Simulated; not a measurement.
# Rb4O8Na2P2, r2SCAN: a self-consistent calculation at fixed positions

Program: an electronic-structure code (development build), plane waves with its own PAW datasets. The cell is a known structure type with other elements put in, at an estimated volume. It was generated, and needn't be a real material.

## Input

Lengths are in Å, energies in eV and positions fractional. Keys for the starting density, mixing and convergence are left out.

```yaml
crystal:
  lattice:
    - [8.212555, 0.0, 0.0]
    - [0.0, 6.110538, 0.0]
    - [-0.207661, 0.0, 6.006708]
  atoms:
    - { symbol: Rb, position: [0.504, 0.75, 0.2973] }
    - { symbol: Rb, position: [0.496, 0.25, 0.7027] }
    - { symbol: O, position: [0.1692, 0.75, 0.0401] }
    - { symbol: O, position: [0.8308, 0.25, 0.9599] }
    - { symbol: Rb, position: [0.1905, 0.25, 0.1673] }
    - { symbol: Rb, position: [0.8095, 0.75, 0.8327] }
    - { symbol: Na, position: [0.0186, 0.75, 0.3542] }
    - { symbol: Na, position: [0.9814, 0.25, 0.6458] }
    - { symbol: O, position: [0.1693, 0.53, 0.6414] }
    - { symbol: O, position: [0.8307, 0.03, 0.3586] }
    - { symbol: O, position: [0.8307, 0.47, 0.3586] }
    - { symbol: O, position: [0.1693, 0.97, 0.6414] }
    - { symbol: O, position: [0.4426, 0.75, 0.7969] }
    - { symbol: O, position: [0.5574, 0.25, 0.2031] }
    - { symbol: P, position: [0.2398, 0.75, 0.7843] }
    - { symbol: P, position: [0.7602, 0.25, 0.2157] }
kpoints:
  mp_grid: { grid: [3, 3, 3], shift: [0.5, 0.5, 0.0] }
magnetization:
  spin_polarized: false
scf:
  occupations: { method: fermi_dirac, width: 0.0275 }
  lower_state_search: "off"
hamiltonian:
  pseudopotentials: { kind: paw }
  xc: r2scan
basis:
  ecutwfc: 500
```

## Result

- Free energy: -22170.9792 eV per cell, -1385.6862 eV per atom (its zero depends on the PAW datasets)
- Energy extrapolated to zero smearing: -22170.9792 eV per cell
- Valence electrons: 112
- k-points at the start of the run: 10
- Spin: not polarised

Electrons near each atom are the smooth valence density's integral over a sphere (radii in Å: Rb 1.40, O 0.95, Na 1.40, P 1.39). The spheres may overlap, only waves up to 11 Å⁻¹ are summed, and the values aren't ionic charges.

| Atom | Electrons |
|---|---|
| Rb 1 | 7.45 |
| Rb 2 | 7.45 |
| O 3 | 5.75 |
| O 4 | 5.75 |
| Rb 5 | 7.44 |
| Rb 6 | 7.44 |
| Na 7 | 8.39 |
| Na 8 | 8.39 |
| O 9 | 5.73 |
| O 10 | 5.73 |
| O 11 | 5.73 |
| O 12 | 5.73 |
| O 13 | 5.74 |
| O 14 | 5.74 |
| P 15 | 7.34 |
| P 16 | 7.34 |

Long-wave Fourier components of the smooth valence density, as its integral over the cell times exp(-iG·r), in electrons:

| h k l | d, Å | Re | Im |
|---|---|---|---|
| 1 0 0 | 8.208 | 13.5 | 0.00 |
| 0 0 1 | 6.007 | -5.47 | 0.00 |
| 1 0 -1 | 4.929 | -18.9 | 0.00 |
| 1 1 0 | 4.901 | 13.0 | 0.00 |
| 1 -1 0 | 4.901 | -13.0 | 0.00 |
| 1 0 1 | 4.769 | 3.05 | 0.00 |
| 0 1 1 | 4.284 | -2.85 | 0.00 |
| 0 1 -1 | 4.284 | 2.85 | 0.00 |
| 2 0 0 | 4.104 | 3.80 | 0.00 |
| 1 1 -1 | 3.837 | -3.79 | 0.00 |
| 1 -1 -1 | 3.837 | 3.79 | 0.00 |
| 1 1 1 | 3.760 | 9.41 | 0.00 |
| 1 -1 1 | 3.760 | -9.41 | 0.00 |
| 2 0 -1 | 3.444 | -8.10 | 0.00 |

This state isn't known to be the ground state.
